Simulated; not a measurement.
# F2O2KCd, r2SCAN: a self-consistent calculation at fixed positions

Program: an electronic-structure code (development build), plane waves with its own PAW datasets. The cell is a known structure type with other elements put in, then strained and with its atoms displaced. It was generated, and needn't be a real material.

## Input

Lengths are in Å, energies in eV and positions fractional. Keys for the starting density, mixing and convergence are left out.

```yaml
crystal:
  lattice:
    - [1.322523, -3.97512, -0.007814]
    - [-0.030922, 2.183406, -3.552442]
    - [5.360823, 3.926209, 0.035997]
  atoms:
    - { symbol: F, position: [0.358681, 0.652691, 0.06825] }
    - { symbol: F, position: [0.65161, 0.362423, 0.928107] }
    - { symbol: O, position: [0.098781, 0.889903, 0.305123] }
    - { symbol: O, position: [0.90164, 0.110558, 0.692926] }
    - { symbol: K, position: [0.490465, 0.491297, 0.500166] }
    - { symbol: Cd, position: [0.998633, 0.993824, 0.998142] }
kpoints:
  mp_grid: { grid: [5, 5, 3], shift: [0.0, 0.0, 0.5] }
magnetization:
  spin_polarized: false
scf:
  occupations: { method: fermi_dirac }
  lower_state_search: "off"
hamiltonian:
  pseudopotentials: { kind: paw }
  xc: r2scan
basis:
  ecutwfc: 500
```

## Result

- Free energy: -12560.9873 eV per cell, -2093.4979 eV per atom (its zero depends on the PAW datasets)
- Energy extrapolated to zero smearing: -12560.8394 eV per cell
- Valence electrons: 55
- k-points at the start of the run: 38
- Spin: not polarised

Electrons near each atom are the smooth valence density's integral over a sphere (radii in Å: F 0.96, O 0.95, K 1.40, Cd 1.40). The spheres may overlap, only waves up to 11 Å⁻¹ are summed, and the values aren't ionic charges.

| Atom | Electrons |
|---|---|
| F 1 | 6.62 |
| F 2 | 6.63 |
| O 3 | 5.44 |
| O 4 | 5.45 |
| K 5 | 7.88 |
| Cd 6 | 18.96 |

Long-wave Fourier components of the smooth valence density, as its integral over the cell times exp(-iG·r), in electrons:

| h k l | d, Å | Re | Im |
|---|---|---|---|
| 0 0 1 | 6.226 | 18.4 | 0.33 |
| 1 0 0 | 3.568 | 9.57 | 0.00 |
| 0 1 0 | 3.560 | 9.04 | 0.58 |
| 1 -1 -1 | 3.541 | 9.09 | -0.73 |
| 1 -1 0 | 3.389 | 19.3 | -0.44 |
| 1 0 -1 | 3.385 | 20.0 | 0.38 |
| 0 1 1 | 3.358 | 20.4 | 1.12 |
| 0 0 2 | 3.113 | 19.0 | 0.38 |
| 0 1 -1 | 2.878 | 0.88 | 1.24 |
| 1 0 1 | 2.869 | 1.24 | 0.71 |
| 1 -1 -2 | 2.840 | 1.00 | -0.49 |
| 1 -1 1 | 2.617 | 1.56 | -0.24 |
| 1 0 -2 | 2.603 | 2.07 | -0.47 |
| 0 1 2 | 2.581 | 1.95 | 0.37 |

This state isn't known to be the ground state.
